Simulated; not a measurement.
# Br4S4, PBE with spin-orbit coupling: a self-consistent calculation at fixed positions

Program: an electronic-structure code (development build), plane waves with its own PAW datasets. The cell is a known structure type with other elements put in, at an estimated volume, with no exact symmetry. It was generated, and needn't be a real material.

## Input

Lengths are in Å, energies in eV and positions fractional. Keys for the starting density, mixing and convergence are left out.

```yaml
crystal:
  lattice:
    - [-13.51355752, 0.09716208, -0.06721974]
    - [0.0375136, -3.30985675, 2.56138079]
    - [-0.0113775, 3.36092386, 2.62747183]
  atoms:
    - { symbol: Br, position: [0.857999, 0.99228, 0.026276] }
    - { symbol: Br, position: [0.164538, 0.030779, 0.948784] }
    - { symbol: Br, position: [0.654047, 0.510196, 0.581194] }
    - { symbol: Br, position: [0.331545, 0.591378, 0.463003] }
    - { symbol: S, position: [0.95086, 0.170923, 0.436939] }
    - { symbol: S, position: [0.05418, 0.406712, 0.154253] }
    - { symbol: S, position: [0.532436, 0.644487, 0.893205] }
    - { symbol: S, position: [0.445643, 0.933478, 0.727767] }
kpoints:
  mp_grid: { grid: [2, 5, 4], shift: [0.5, 0.5, 0.0] }
magnetization:
  noncollinear: true
  spin_orbit: true
scf:
  occupations: { method: fermi_dirac }
hamiltonian:
  pseudopotentials: { kind: paw_fr }
  xc: pbe
basis:
  ecutwfc: 420
```

## Result

- Free energy: -14741.3707 eV per cell, -1842.6713 eV per atom (its zero depends on the PAW datasets)
- Energy extrapolated to zero smearing: -14741.3705 eV per cell
- Valence electrons: 52
- k-points at the start of the run: 20
- Spin: spinor wavefunctions, with every site's spin moment under 0.01 μB

Electrons near each atom are the smooth valence density's integral over a sphere (radii in Å: Br 1.40, S 1.32). The spheres may overlap, only waves up to 11 Å⁻¹ are summed, and the values aren't ionic charges.

| Atom | Electrons |
|---|---|
| Br 1 | 6.17 |
| Br 2 | 6.07 |
| Br 3 | 6.19 |
| Br 4 | 6.10 |
| S 5 | 5.31 |
| S 6 | 5.26 |
| S 7 | 5.64 |
| S 8 | 5.53 |

Long-wave Fourier components of the smooth valence density, as its integral over the cell times exp(-iG·r), in electrons:

| h k l | d, Å | Re | Im |
|---|---|---|---|
| 1 0 0 | 13.512 | 0.42 | -1.81 |
| 2 0 0 | 6.756 | 7.38 | 1.01 |
| 3 0 0 | 4.504 | -0.46 | 1.80 |
| 0 0 1 | 4.135 | 1.48 | 3.21 |
| 0 1 0 | 4.056 | 0.39 | 1.13 |
| 1 0 1 | 3.955 | 4.31 | -10.5 |
| 1 0 -1 | 3.953 | 5.68 | 9.50 |
| 1 -1 0 | 3.903 | 5.26 | 9.70 |
| 1 1 0 | 3.867 | 7.40 | -11.0 |
| 2 0 1 | 3.528 | 3.20 | -2.81 |
| 2 0 -1 | 3.525 | -0.31 | -4.08 |
| 2 -1 0 | 3.504 | 1.48 | 7.16 |
| 2 1 0 | 3.452 | -1.37 | 4.88 |
| 4 0 0 | 3.378 | -4.81 | 1.39 |

This state isn't known to be the ground state.
